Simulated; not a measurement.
# TbB2Ru3, PBE: a self-consistent calculation at fixed positions

Program: an electronic-structure code (development build), plane waves with its own PAW datasets. The cell is a known structure type with other elements put in, then strained and with its atoms displaced. It was generated, and needn't be a real material.

## Input

Lengths are in Å, energies in eV and positions fractional. Keys for the starting density, mixing and convergence are left out.

```yaml
crystal:
  lattice:
    - [2.753272, 4.777876, -0.005596]
    - [-2.781352, 4.794088, 0.0042]
    - [-0.005394, -0.000444, 3.045587]
  atoms:
    - { symbol: Tb, position: [0.987609, 0.990329, 0.044762] }
    - { symbol: B, position: [0.347065, 0.32602, 0.9838] }
    - { symbol: B, position: [0.660919, 0.666744, 0.95388] }
    - { symbol: Ru, position: [0.497971, 0.511241, 0.467102] }
    - { symbol: Ru, position: [0.476878, 0.98745, 0.501961] }
    - { symbol: Ru, position: [0.997548, 0.482511, 0.491497] }
kpoints:
  mp_grid: { grid: [4, 4, 6], shift: [0.0, 0.5, 0.0] }
magnetization:
  spin_polarized: false
scf:
  occupations: { method: fermi_dirac }
  lower_state_search: "off"
hamiltonian:
  pseudopotentials: { kind: paw }
  xc: pbe
basis:
  ecutwfc: 420
```

## Result

- Free energy: -27888.9479 eV per cell, -4648.1580 eV per atom (its zero depends on the PAW datasets)
- Energy extrapolated to zero smearing: -27888.5410 eV per cell
- Valence electrons: 73
- k-points at the start of the run: 48
- Spin: not polarised

Electrons near each atom are the smooth valence density's integral over a sphere (radii in Å: Tb 1.40, B 1.15, Ru 1.40). The spheres may overlap, only waves up to 11 Å⁻¹ are summed, and the values aren't ionic charges.

| Atom | Electrons |
|---|---|
| Tb 1 | 16.96 |
| B 2 | 3.00 |
| B 3 | 3.24 |
| Ru 4 | 15.52 |
| Ru 5 | 15.50 |
| Ru 6 | 15.40 |

Long-wave Fourier components of the smooth valence density, as its integral over the cell times exp(-iG·r), in electrons:

| h k l | d, Å | Re | Im |
|---|---|---|---|
| 0 1 0 | 4.803 | 0.17 | 1.41 |
| 1 1 0 | 4.786 | 0.45 | -3.16 |
| 1 0 0 | 4.779 | -0.09 | -0.59 |
| 0 0 1 | 3.046 | -15.0 | -5.11 |
| 1 2 0 | 2.771 | 4.23 | 2.74 |
| 1 -1 0 | 2.767 | 4.21 | 1.07 |
| 2 1 0 | 2.757 | 3.42 | 4.60 |
| 0 1 1 | 2.575 | 16.9 | -0.59 |
| 1 0 -1 | 2.572 | 16.6 | 3.85 |
| 1 1 -1 | 2.570 | 16.4 | 9.10 |
| 1 1 1 | 2.569 | 17.3 | 0.32 |
| 0 1 -1 | 2.569 | 16.7 | 1.04 |
| 1 0 1 | 2.565 | 16.6 | 0.02 |
| 0 2 0 | 2.402 | 30.7 | 2.86 |

This state isn't known to be the ground state.
